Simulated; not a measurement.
# Se4Ge4, r2SCAN: a self-consistent calculation at fixed positions

Program: an electronic-structure code (development build), plane waves with its own PAW datasets. The cell is a known structure type with other elements put in, at an estimated volume, with no exact symmetry. It was generated, and needn't be a real material.

## Input

Lengths are in Å, energies in eV and positions fractional. Keys for the starting density, mixing and convergence are left out.

```yaml
crystal:
  lattice:
    - [11.1632576, -0.0654896, -0.34422422]
    - [-0.02278218, 3.83077695, 0.03315086]
    - [-0.14119129, 0.03908757, 4.40809613]
  atoms:
    - { symbol: Se, position: [0.848945, 0.219614, 0.486128] }
    - { symbol: Se, position: [0.647029, 0.750231, 0.981618] }
    - { symbol: Se, position: [0.353937, 0.256009, 0.011639] }
    - { symbol: Se, position: [0.155683, 0.743537, 0.492406] }
    - { symbol: Ge, position: [0.126961, 0.244735, 0.12986] }
    - { symbol: Ge, position: [0.388264, 0.746961, 0.6364] }
    - { symbol: Ge, position: [0.625252, 0.245206, 0.383452] }
    - { symbol: Ge, position: [0.880818, 0.759053, 0.871522] }
kpoints:
  mp_grid: { grid: [2, 5, 4], shift: [0.5, 0.0, 0.0] }
magnetization:
  spin_polarized: false
scf:
  occupations: { method: fermi_dirac }
  lower_state_search: "off"
hamiltonian:
  pseudopotentials: { kind: paw }
  xc: r2scan
basis:
  ecutwfc: 500
```

## Result

- Free energy: -39125.4953 eV per cell, -4890.6869 eV per atom (its zero depends on the PAW datasets)
- Energy extrapolated to zero smearing: -39125.4950 eV per cell
- Valence electrons: 120
- k-points at the start of the run: 20
- Spin: not polarised

Electrons near each atom are the smooth valence density's integral over a sphere (radii in Å: Se 1.40, Ge 1.40). The spheres may overlap, only waves up to 11 Å⁻¹ are summed, and the values aren't ionic charges.

| Atom | Electrons |
|---|---|
| Se 1 | 15.10 |
| Se 2 | 15.04 |
| Se 3 | 15.08 |
| Se 4 | 15.09 |
| Ge 5 | 12.70 |
| Ge 6 | 12.64 |
| Ge 7 | 12.66 |
| Ge 8 | 12.64 |

Long-wave Fourier components of the smooth valence density, as the integral over the cell of the density times exp(-iG·r), in electrons:

| h k l | d, Å | Re | Im |
|---|---|---|---|
| 1 0 0 | 11.146 | -1.60 | 0.17 |
| 2 0 0 | 5.573 | -14.7 | 0.11 |
| 0 0 1 | 4.401 | -0.26 | -0.30 |
| 1 0 -1 | 4.184 | -5.55 | 1.12 |
| 1 0 1 | 4.009 | -9.53 | -3.33 |
| 0 1 0 | 3.830 | 2.48 | 0.20 |
| 3 0 0 | 3.715 | -2.42 | 0.21 |
| 1 -1 0 | 3.635 | 1.92 | 3.54 |
| 1 1 0 | 3.610 | 1.91 | 2.78 |
| 2 0 -1 | 3.564 | 28.4 | -1.55 |
| 2 0 1 | 3.353 | -25.3 | 3.28 |
| 2 -1 0 | 3.173 | -3.69 | -0.05 |
| 2 1 0 | 3.140 | 2.80 | 3.56 |
| 3 0 -1 | 2.931 | 23.7 | -1.80 |

This state isn't known to be the ground state.
